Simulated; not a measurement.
# Ta4B2, PBE: a self-consistent calculation at fixed positions

Program: an electronic-structure code (development build), plane waves with its own PAW datasets. The cell matches entry 1511330 of the Crystallography Open Database, at 1.012 times its volume per atom.

## Input

Lengths are in Å, energies in eV and positions fractional. Keys for the starting density, mixing and convergence are left out.

```yaml
crystal:
  lattice:
    - [-2.90353115, 2.90353115, 2.4431234]
    - [2.90353115, -2.90353115, 2.4431234]
    - [2.90353115, 2.90353115, -2.4431234]
  atoms:
    - { symbol: Ta, position: [0.6661, 0.1661, 0.8322] }
    - { symbol: Ta, position: [0.1661, 0.3339, 0.5] }
    - { symbol: Ta, position: [0.3339, 0.8339, 0.1678] }
    - { symbol: Ta, position: [0.8339, 0.6661, 0.5] }
    - { symbol: B, position: [0.25, 0.25, 0.0] }
    - { symbol: B, position: [0.75, 0.75, 0.0] }
kpoints:
  mp_grid: { grid: [5, 5, 5], shift: [0.0, 0.0, 0.0] }
magnetization:
  spin_polarized: false
scf:
  occupations: { method: fermi_dirac }
  lower_state_search: "off"
hamiltonian:
  pseudopotentials: { kind: paw }
  xc: pbe
basis:
  ecutwfc: 420
```

## Result

- Free energy: -40044.0636 eV per cell, -6674.0106 eV per atom (its zero depends on the PAW datasets)
- Energy extrapolated to zero smearing: -40044.0157 eV per cell
- Valence electrons: 58
- k-points at the start of the run: 18
- Spin: not polarised

Electrons near each atom are the smooth valence density's integral over a sphere (radii in Å: Ta 1.40, B 1.15). The spheres may overlap, only waves up to 11 Å⁻¹ are summed, and the values aren't ionic charges.

| Atom | Electrons |
|---|---|
| Ta 1 | 11.41 |
| Ta 2 | 11.41 |
| Ta 3 | 11.41 |
| Ta 4 | 11.41 |
| B 5 | 2.92 |
| B 6 | 2.92 |

Long-wave Fourier components of the smooth valence density, as its integral over the cell times exp(-iG·r), in electrons:

| h k l | d, Å | Re | Im |
|---|---|---|---|
| 1 -1 0 | 4.106 | -5.00 | 0.00 |
| 0 0 1 | 4.106 | -5.00 | 0.00 |
| 1 -1 1 | 2.904 | -9.85 | 0.00 |
| 1 -1 -1 | 2.904 | -9.85 | 0.00 |
| 1 1 -1 | 2.443 | 17.7 | 0.00 |
| 2 -1 -1 | 2.293 | -13.3 | 0.00 |
| 0 1 1 | 2.293 | 13.3 | 0.00 |
| 0 1 -2 | 2.293 | -13.3 | 0.00 |
| 1 0 1 | 2.293 | -13.3 | 0.00 |
| 1 0 -2 | 2.293 | 13.3 | 0.00 |
| 1 -2 0 | 2.293 | -13.3 | 0.00 |
| 1 -2 1 | 2.293 | 13.3 | 0.00 |
| 2 -1 0 | 2.293 | 13.3 | 0.00 |
| 1 1 -2 | 2.100 | -5.06 | 0.00 |

This state isn't known to be the ground state.
